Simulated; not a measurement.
# N8Be4Si4, PBE: a self-consistent calculation at fixed positions

Program: an electronic-structure code (development build), plane waves with its own PAW datasets. The cell is strained, with displaced atoms. It was generated, and needn't be a real material.

## Input

Lengths are in Å, energies in eV and positions fractional. Keys for the starting density, mixing and convergence are left out.

```yaml
crystal:
  lattice:
    - [4.850828, -0.010938, 0.010168]
    - [-0.01263, 5.680486, 0.043085]
    - [0.009549, 0.035041, 4.604128]
  atoms:
    - { symbol: "N", position: [0.0822, 0.122243, 0.371476] }
    - { symbol: "N", position: [0.914596, 0.8715, 0.888846] }
    - { symbol: "N", position: [0.400037, 0.614674, 0.875114] }
    - { symbol: "N", position: [0.580953, 0.384096, 0.386781] }
    - { symbol: Be, position: [0.101352, 0.643792, 0.00059] }
    - { symbol: Be, position: [0.904544, 0.387379, 0.52194] }
    - { symbol: Be, position: [0.428894, 0.115103, 0.508149] }
    - { symbol: Be, position: [0.592767, 0.881423, 0.983896] }
    - { symbol: "N", position: [0.089192, 0.642395, 0.361671] }
    - { symbol: "N", position: [0.921858, 0.366674, 0.86663] }
    - { symbol: "N", position: [0.412302, 0.162681, 0.873304] }
    - { symbol: "N", position: [0.580846, 0.866059, 0.381259] }
    - { symbol: Si, position: [0.085836, 0.121516, 0.992226] }
    - { symbol: Si, position: [0.941253, 0.870031, 0.477973] }
    - { symbol: Si, position: [0.404251, 0.626981, 0.507123] }
    - { symbol: Si, position: [0.579476, 0.37661, 0.991038] }
kpoints:
  mp_grid: { grid: [4, 3, 4], shift: [0.0, 0.0, 0.5] }
magnetization:
  spin_polarized: false
scf:
  occupations: { method: fermi_dirac }
  lower_state_search: "off"
hamiltonian:
  pseudopotentials: { kind: paw }
  xc: pbe
basis:
  ecutwfc: 420
```

## Result

- Free energy: -6002.5209 eV per cell, -375.1576 eV per atom (its zero depends on the PAW datasets)
- Energy extrapolated to zero smearing: -6002.5209 eV per cell
- Valence electrons: 64
- k-points at the start of the run: 24
- Spin: not polarised

Electrons near each atom are the smooth valence density's integral over a sphere (radii in Å: N 1.02, Be 1.31, Si 1.40). The spheres may overlap, only waves up to 11 Å⁻¹ are summed, and the values aren't ionic charges.

| Atom | Electrons |
|---|---|
| N 1 | 5.34 |
| N 2 | 5.33 |
| N 3 | 5.45 |
| N 4 | 5.30 |
| Be 5 | 4.14 |
| Be 6 | 3.63 |
| Be 7 | 3.53 |
| Be 8 | 3.23 |
| N 9 | 5.51 |
| N 10 | 5.37 |
| N 11 | 5.50 |
| N 12 | 5.31 |
| Si 13 | 6.09 |
| Si 14 | 6.11 |
| Si 15 | 6.31 |
| Si 16 | 6.25 |

Long-wave Fourier components of the smooth valence density, as the integral over the cell of the density times exp(-iG·r), in electrons:

| h k l | d, Å | Re | Im |
|---|---|---|---|
| 0 1 0 | 5.680 | -0.80 | 0.09 |
| 1 0 0 | 4.851 | 0.29 | -1.25 |
| 0 0 1 | 4.604 | 0.05 | 0.27 |
| 1 -1 0 | 3.697 | 2.99 | -0.38 |
| 1 1 0 | 3.680 | 3.33 | 1.37 |
| 0 1 1 | 3.603 | 1.60 | -3.67 |
| 0 1 -1 | 3.550 | -2.19 | -1.43 |
| 1 0 1 | 3.346 | 0.80 | -0.95 |
| 1 0 -1 | 3.332 | 0.83 | 0.20 |
| 1 1 1 | 2.893 | -0.72 | 0.77 |
| 1 -1 -1 | 2.892 | 1.13 | -0.16 |
| 1 -1 1 | 2.873 | 0.24 | -0.20 |
| 1 1 -1 | 2.857 | 0.16 | 1.42 |
| 0 2 0 | 2.840 | -2.27 | 0.34 |

This state isn't known to be the ground state.
